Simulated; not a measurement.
# Zn4C2S10, r2SCAN: a self-consistent calculation at fixed positions

Program: an electronic-structure code (development build), plane waves with its own PAW datasets. The cell is a known structure type with other elements put in, then strained and with its atoms displaced. It was generated, and needn't be a real material.

## Input

Lengths are in Å, energies in eV and positions fractional. Keys for the starting density, mixing and convergence are left out.

```yaml
crystal:
  lattice:
    - [6.663666, -0.014943, -0.003836]
    - [1.734848, 7.465582, -0.041509]
    - [-0.259028, -1.655475, 6.281114]
  atoms:
    - { symbol: Zn, position: [0.755094, 0.501707, 0.412981] }
    - { symbol: Zn, position: [0.21836, 0.506229, 0.607249] }
    - { symbol: Zn, position: [0.24526, 0.185115, 0.997696] }
    - { symbol: Zn, position: [0.747765, 0.815503, 0.97432] }
    - { symbol: C, position: [0.741172, 0.284515, 0.820088] }
    - { symbol: C, position: [0.218026, 0.725982, 0.151861] }
    - { symbol: S, position: [0.03112, 0.156392, 0.750761] }
    - { symbol: S, position: [0.957839, 0.86979, 0.217099] }
    - { symbol: S, position: [0.607183, 0.121807, 0.955206] }
    - { symbol: S, position: [0.400197, 0.874877, 0.019168] }
    - { symbol: S, position: [0.625374, 0.322205, 0.583886] }
    - { symbol: S, position: [0.404406, 0.67296, 0.380224] }
    - { symbol: S, position: [0.216941, 0.50407, 0.937779] }
    - { symbol: S, position: [0.745641, 0.486755, 0.044857] }
    - { symbol: S, position: [0.113781, 0.296502, 0.38062] }
    - { symbol: S, position: [0.867343, 0.702016, 0.663943] }
kpoints:
  mp_grid: { grid: [3, 3, 3], shift: [0.0, 0.5, 0.5] }
magnetization:
  spin_polarized: false
scf:
  occupations: { method: fermi_dirac }
  lower_state_search: "off"
hamiltonian:
  pseudopotentials: { kind: paw }
  xc: r2scan
basis:
  ecutwfc: 500
```

## Result

- Free energy: -22860.0412 eV per cell, -1428.7526 eV per atom (its zero depends on the PAW datasets)
- Energy extrapolated to zero smearing: -22859.8494 eV per cell
- Valence electrons: 116
- k-points at the start of the run: 14
- Spin: not polarised

Electrons near each atom are the smooth valence density's integral over a sphere (radii in Å: Zn 1.40, C 1.06, S 1.32). The spheres may overlap, only waves up to 11 Å⁻¹ are summed, and the values aren't ionic charges.

| Atom | Electrons |
|---|---|
| Zn 1 | 11.61 |
| Zn 2 | 11.64 |
| Zn 3 | 11.57 |
| Zn 4 | 12.04 |
| C 5 | 3.91 |
| C 6 | 3.72 |
| S 7 | 5.35 |
| S 8 | 5.52 |
| S 9 | 5.29 |
| S 10 | 5.27 |
| S 11 | 5.57 |
| S 12 | 5.25 |
| S 13 | 5.47 |
| S 14 | 5.40 |
| S 15 | 5.33 |
| S 16 | 5.50 |

Long-wave Fourier components of the smooth valence density, as its integral over the cell times exp(-iG·r), in electrons:

| h k l | d, Å | Re | Im |
|---|---|---|---|
| 0 1 0 | 7.212 | -18.7 | -0.22 |
| 1 0 0 | 6.493 | 5.38 | 2.05 |
| 0 0 1 | 6.272 | 13.0 | 4.70 |
| 0 1 -1 | 5.493 | 18.1 | 3.07 |
| 1 1 0 | 5.465 | -12.5 | -1.28 |
| 1 0 1 | 4.557 | -4.41 | 0.17 |
| 1 1 -1 | 4.546 | -3.62 | 6.35 |
| 1 0 -1 | 4.466 | -5.71 | -2.84 |
| 1 -1 0 | 4.368 | 8.96 | 0.49 |
| 0 1 1 | 4.220 | 34.4 | 0.94 |
| 1 -1 1 | 3.912 | 0.45 | -0.89 |
| 1 1 1 | 3.796 | -26.7 | -1.86 |
| 0 2 0 | 3.606 | -3.18 | 0.05 |
| 0 2 -1 | 3.551 | -22.0 | 2.27 |

This state isn't known to be the ground state.
